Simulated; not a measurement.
# Tb2Ge2S8K2, a composed functional: a self-consistent calculation at fixed positions

Program: an electronic-structure code (development build), plane waves with its own PAW datasets. The cell matches entry 8102887 of the Crystallography Open Database, at 1.037 times its volume per atom.

## Input

Lengths are in Å, energies in eV and positions fractional. Keys for the starting density, mixing and convergence are left out.

```yaml
crystal:
  lattice:
    - [6.54946262, 0.0, 0.0]
    - [0.0, 6.72557241, 0.0]
    - [-2.69580578, 0.0, 8.30077333]
  atoms:
    - { symbol: Tb, position: [0.22959, 0.13737, 0.55137] }
    - { symbol: Tb, position: [0.77041, 0.63737, 0.44863] }
    - { symbol: Ge, position: [0.2207, 0.6024, 0.32269] }
    - { symbol: Ge, position: [0.7793, 0.1024, 0.67731] }
    - { symbol: S, position: [0.0145, 0.872, 0.2949] }
    - { symbol: S, position: [0.9855, 0.372, 0.7051] }
    - { symbol: S, position: [0.0279, 0.8633, 0.7226] }
    - { symbol: S, position: [0.9721, 0.3633, 0.2774] }
    - { symbol: S, position: [0.5793, 0.101, 0.8377] }
    - { symbol: S, position: [0.4207, 0.601, 0.1623] }
    - { symbol: S, position: [0.5685, 0.0412, 0.4259] }
    - { symbol: S, position: [0.4315, 0.5412, 0.5741] }
    - { symbol: K, position: [0.2665, 0.117, 0.0638] }
    - { symbol: K, position: [0.7335, 0.617, 0.9362] }
kpoints:
  mp_grid: { grid: [3, 3, 2], shift: [0.5, 0.5, 0.5] }
magnetization:
  spin_polarized: false
scf:
  occupations: { method: fermi_dirac, width: 0.011 }
  lower_state_search: "off"
hamiltonian:
  pseudopotentials: { kind: paw }
  xc: { exchange: slater, correlation: lda }
basis:
  ecutwfc: 420
```

## Result

- Free energy: -37853.3245 eV per cell, -2703.8089 eV per atom (its zero depends on the PAW datasets)
- Energy extrapolated to zero smearing: -37853.2898 eV per cell
- Valence electrons: 132
- k-points at the start of the run: 6
- Spin: not polarised

Electrons near each atom are the smooth valence density's integral over a sphere (radii in Å: Tb 1.40, Ge 1.40, S 1.32, K 1.40). The spheres may overlap, only waves up to 11 Å⁻¹ are summed, and the values aren't ionic charges.

| Atom | Electrons |
|---|---|
| Tb 1 | 16.77 |
| Tb 2 | 16.77 |
| Ge 3 | 13.44 |
| Ge 4 | 13.44 |
| S 5 | 5.32 |
| S 6 | 5.32 |
| S 7 | 5.30 |
| S 8 | 5.30 |
| S 9 | 5.31 |
| S 10 | 5.31 |
| S 11 | 5.30 |
| S 12 | 5.30 |
| K 13 | 7.80 |
| K 14 | 7.80 |

Long-wave Fourier components of the smooth valence density, as its integral over the cell times exp(-iG·r), in electrons:

| h k l | d, Å | Re | Im |
|---|---|---|---|
| 0 0 1 | 8.301 | -38.6 | 0.00 |
| 1 0 0 | 6.229 | 9.10 | 0.00 |
| 1 0 -1 | 5.941 | 10.5 | 0.00 |
| 0 1 1 | 5.226 | 19.8 | 21.7 |
| 0 1 -1 | 5.226 | -19.8 | -21.7 |
| 1 1 0 | 4.570 | -12.6 | -5.57 |
| 1 -1 0 | 4.570 | 12.6 | -5.57 |
| 1 1 -1 | 4.452 | 6.76 | -2.07 |
| 1 -1 -1 | 4.452 | -6.76 | -2.07 |
| 1 0 1 | 4.375 | -24.4 | 0.00 |
| 0 0 2 | 4.150 | 4.82 | 0.00 |
| 1 0 -2 | 4.085 | -0.85 | 0.00 |
| 1 1 1 | 3.668 | 6.94 | 2.23 |
| 1 -1 1 | 3.668 | -6.94 | 2.23 |

This state isn't known to be the ground state.
